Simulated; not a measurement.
# Cu2As2O7, a composed functional: a self-consistent calculation at fixed positions

Program: an electronic-structure code (development build), plane waves with its own PAW datasets. The cell is disordered. It was generated, and needn't be a real material.

## Input

Lengths are in Å, energies in eV and positions fractional. Keys for the starting density, mixing and convergence are left out.

```yaml
crystal:
  lattice:
    - [4.847292, -0.724273, -0.045246]
    - [0.989029, 6.008969, -0.334955]
    - [-0.609057, -0.708738, 4.888001]
  atoms:
    - { symbol: Cu, position: [0.587929, 0.135564, 0.869685] }
    - { symbol: Cu, position: [0.262574, 0.581299, 0.049121] }
    - { symbol: As, position: [0.327839, 0.035139, 0.315942] }
    - { symbol: As, position: [0.465847, 0.468342, 0.539835] }
    - { symbol: O, position: [0.858333, 0.523237, 0.326564] }
    - { symbol: O, position: [0.780653, 0.511056, 0.926936] }
    - { symbol: O, position: [0.681482, 0.817991, 0.098968] }
    - { symbol: O, position: [0.082433, 0.790227, 0.516] }
    - { symbol: O, position: [0.674353, 0.807806, 0.499022] }
    - { symbol: O, position: [0.899169, 0.212395, 0.388867] }
    - { symbol: O, position: [0.002149, 0.904069, 0.925504] }
kpoints:
  mp_grid: { grid: [4, 3, 4], shift: [0.5, 0.5, 0.5] }
magnetization:
  spin_polarized: false
scf:
  occupations: { method: methfessel_paxton, width: 0.2699 }
  lower_state_search: "off"
hamiltonian:
  pseudopotentials: { kind: paw }
  xc: { exchange: { rpbe: 0.8, pbe: 0.2 }, correlation: pbe }
basis:
  ecutwfc: 420
```

## Result

- Free energy: -26934.3579 eV per cell, -2448.5780 eV per atom (its zero depends on the PAW datasets)
- Energy extrapolated to zero smearing: -26934.3571 eV per cell
- Valence electrons: 110
- k-points at the start of the run: 24
- Spin: not polarised

Electrons near each atom are the smooth valence density's integral over a sphere (radii in Å: Cu 1.40, As 1.40, O 0.95). The spheres may overlap, only waves up to 11 Å⁻¹ are summed, and the values aren't ionic charges.

| Atom | Electrons |
|---|---|
| Cu 1 | 17.95 |
| Cu 2 | 18.00 |
| As 3 | 13.57 |
| As 4 | 13.55 |
| O 5 | 5.25 |
| O 6 | 5.31 |
| O 7 | 5.26 |
| O 8 | 5.26 |
| O 9 | 5.30 |
| O 10 | 5.30 |
| O 11 | 5.27 |

Long-wave Fourier components of the smooth valence density, as its integral over the cell times exp(-iG·r), in electrons:

| h k l | d, Å | Re | Im |
|---|---|---|---|
| 0 1 0 | 5.957 | -3.24 | 4.32 |
| 1 0 0 | 4.872 | -19.7 | -2.28 |
| 0 0 1 | 4.832 | 7.24 | -6.95 |
| 0 1 -1 | 4.220 | -8.22 | 2.06 |
| 1 -1 0 | 3.787 | -9.29 | -5.61 |
| 1 1 0 | 3.756 | 5.91 | 19.1 |
| 1 0 -1 | 3.633 | 12.6 | 7.05 |
| 0 1 1 | 3.413 | 6.73 | 3.96 |
| 1 1 -1 | 3.340 | 18.2 | 11.3 |
| 1 0 1 | 3.259 | -13.3 | -9.09 |
| 1 -1 1 | 3.058 | -15.3 | 8.61 |
| 0 2 0 | 2.979 | 19.8 | -18.7 |
| 1 -1 -1 | 2.909 | -21.0 | 10.1 |
| 0 2 -1 | 2.819 | 4.56 | -13.5 |

This state isn't known to be the ground state.
